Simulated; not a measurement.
# As2Li2Ru2, PBE: a self-consistent calculation at fixed positions

Program: an electronic-structure code (development build), plane waves with its own PAW datasets. The cell is a known structure type with other elements put in, then strained and with its atoms displaced. It was generated, and needn't be a real material.

## Input

Lengths are in Å, energies in eV and positions fractional. Keys for the starting density, mixing and convergence are left out.

```yaml
crystal:
  lattice:
    - [3.833963, -0.033375, 0.075033]
    - [-0.033375, 3.884655, 0.0979]
    - [0.124468, 0.1624, 6.639638]
  atoms:
    - { symbol: As, position: [0.001228, 0.383409, 0.793083] }
    - { symbol: As, position: [0.540112, 0.004876, 0.255802] }
    - { symbol: Li, position: [0.03257, 0.564647, 0.384045] }
    - { symbol: Li, position: [0.441578, 0.00283, 0.630036] }
    - { symbol: Ru, position: [0.036324, 0.993721, 0.030183] }
    - { symbol: Ru, position: [0.51538, 0.480683, 0.005236] }
kpoints:
  mp_grid: { grid: [5, 5, 3], shift: [0.5, 0.0, 0.5] }
magnetization:
  spin_polarized: false
scf:
  occupations: { method: fermi_dirac, width: 0.0158 }
  lower_state_search: "off"
hamiltonian:
  pseudopotentials: { kind: paw }
  xc: pbe
basis:
  ecutwfc: 420
```

## Result

- Free energy: -21880.2283 eV per cell, -3646.7047 eV per atom (its zero depends on the PAW datasets)
- Energy extrapolated to zero smearing: -21880.2269 eV per cell
- Valence electrons: 68
- k-points at the start of the run: 38
- Spin: not polarised

Electrons near each atom are the smooth valence density's integral over a sphere (radii in Å: As 1.40, Li 1.40, Ru 1.40). The spheres may overlap, only waves up to 11 Å⁻¹ are summed, and the values aren't ionic charges.

| Atom | Electrons |
|---|---|
| As 1 | 14.72 |
| As 2 | 14.44 |
| Li 3 | 2.67 |
| Li 4 | 2.74 |
| Ru 5 | 15.61 |
| Ru 6 | 15.39 |

Long-wave Fourier components of the smooth valence density, as its integral over the cell times exp(-iG·r), in electrons:

| h k l | d, Å | Re | Im |
|---|---|---|---|
| 0 0 1 | 6.630 | 27.9 | -3.50 |
| 0 1 0 | 3.881 | 3.24 | -8.31 |
| 1 0 0 | 3.831 | 0.21 | 0.08 |
| 0 1 1 | 3.425 | 4.59 | -21.1 |
| 1 0 1 | 3.375 | 5.33 | 15.9 |
| 0 0 2 | 3.315 | 0.42 | 1.74 |
| 0 1 -1 | 3.278 | -9.72 | 14.0 |
| 1 0 -1 | 3.263 | 0.10 | -16.9 |
| 1 -1 0 | 2.752 | -2.35 | 3.20 |
| 1 1 0 | 2.701 | -1.79 | -4.65 |
| 0 1 2 | 2.585 | -1.56 | -3.73 |
| 1 1 1 | 2.558 | 25.8 | -3.21 |
| 1 0 2 | 2.557 | -0.52 | 1.62 |
| 1 -1 -1 | 2.549 | 20.7 | -2.27 |

This state isn't known to be the ground state.
